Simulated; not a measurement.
# F6HfYRb2, a composed functional: a self-consistent calculation at fixed positions

Program: an electronic-structure code (development build), plane waves with its own PAW datasets. The cell is a known structure type with other elements put in, at an estimated volume. It was generated, and needn't be a real material.

## Input

Lengths are in Å, energies in eV and positions fractional. Keys for the starting density, mixing and convergence are left out.

```yaml
crystal:
  lattice:
    - [0.0, 4.484975, 4.484975]
    - [4.484975, 0.0, 4.484975]
    - [4.484975, 4.484975, 0.0]
  atoms:
    - { symbol: F, position: [0.756, 0.244, 0.244] }
    - { symbol: F, position: [0.244, 0.756, 0.244] }
    - { symbol: F, position: [0.244, 0.756, 0.756] }
    - { symbol: F, position: [0.756, 0.244, 0.756] }
    - { symbol: F, position: [0.244, 0.244, 0.756] }
    - { symbol: F, position: [0.756, 0.756, 0.244] }
    - { symbol: Hf, position: [0.5, 0.5, 0.5] }
    - { symbol: "Y", position: [0.0, 0.0, 0.0] }
    - { symbol: Rb, position: [0.25, 0.25, 0.25] }
    - { symbol: Rb, position: [0.75, 0.75, 0.75] }
kpoints:
  mp_grid: { grid: [4, 4, 4], shift: [0.0, 0.0, 0.0] }
magnetization:
  spin_polarized: false
scf:
  occupations: { method: methfessel_paxton, width: 0.0593 }
  lower_state_search: "off"
hamiltonian:
  pseudopotentials: { kind: paw }
  xc: { exchange: { b88: 0.59, pbe: 0.41 }, correlation: lda }
basis:
  ecutwfc: 420
```

## Result

- Free energy: -31283.0302 eV per cell, -3128.3030 eV per atom (its zero depends on the PAW datasets)
- Energy extrapolated to zero smearing: -31283.0301 eV per cell
- Valence electrons: 97
- k-points at the start of the run: 8
- Spin: not polarised

Electrons near each atom are the smooth valence density's integral over a sphere (radii in Å: F 0.96, Hf 1.40, Y 1.40, Rb 1.40). The spheres may overlap, only waves up to 11 Å⁻¹ are summed, and the values aren't ionic charges.

| Atom | Electrons |
|---|---|
| F 1 | 6.74 |
| F 2 | 6.74 |
| F 3 | 6.74 |
| F 4 | 6.74 |
| F 5 | 6.74 |
| F 6 | 6.74 |
| Hf 7 | 23.96 |
| Y 8 | 9.14 |
| Rb 9 | 7.49 |
| Rb 10 | 7.49 |

Long-wave Fourier components of the smooth valence density, as its integral over the cell times exp(-iG·r), in electrons:

| h k l | d, Å | Re | Im |
|---|---|---|---|
| 0 0 1 | 5.179 | -12.6 | 0.00 |
| 0 1 0 | 5.179 | -12.6 | 0.00 |
| 1 0 0 | 5.179 | -12.6 | 0.00 |
| 1 1 1 | 5.179 | -12.6 | 0.00 |
| 0 1 1 | 4.485 | 29.2 | 0.00 |
| 1 0 1 | 4.485 | 29.2 | 0.00 |
| 1 1 0 | 4.485 | 29.2 | 0.00 |
| 0 1 -1 | 3.171 | 21.3 | 0.00 |
| 1 0 -1 | 3.171 | 21.3 | 0.00 |
| 1 1 2 | 3.171 | 21.3 | 0.00 |
| 1 -1 0 | 3.171 | 21.3 | 0.00 |
| 1 2 1 | 3.171 | 21.3 | 0.00 |
| 2 1 1 | 3.171 | 21.3 | 0.00 |
| 0 1 2 | 2.704 | -11.9 | 0.00 |

This state isn't known to be the ground state.
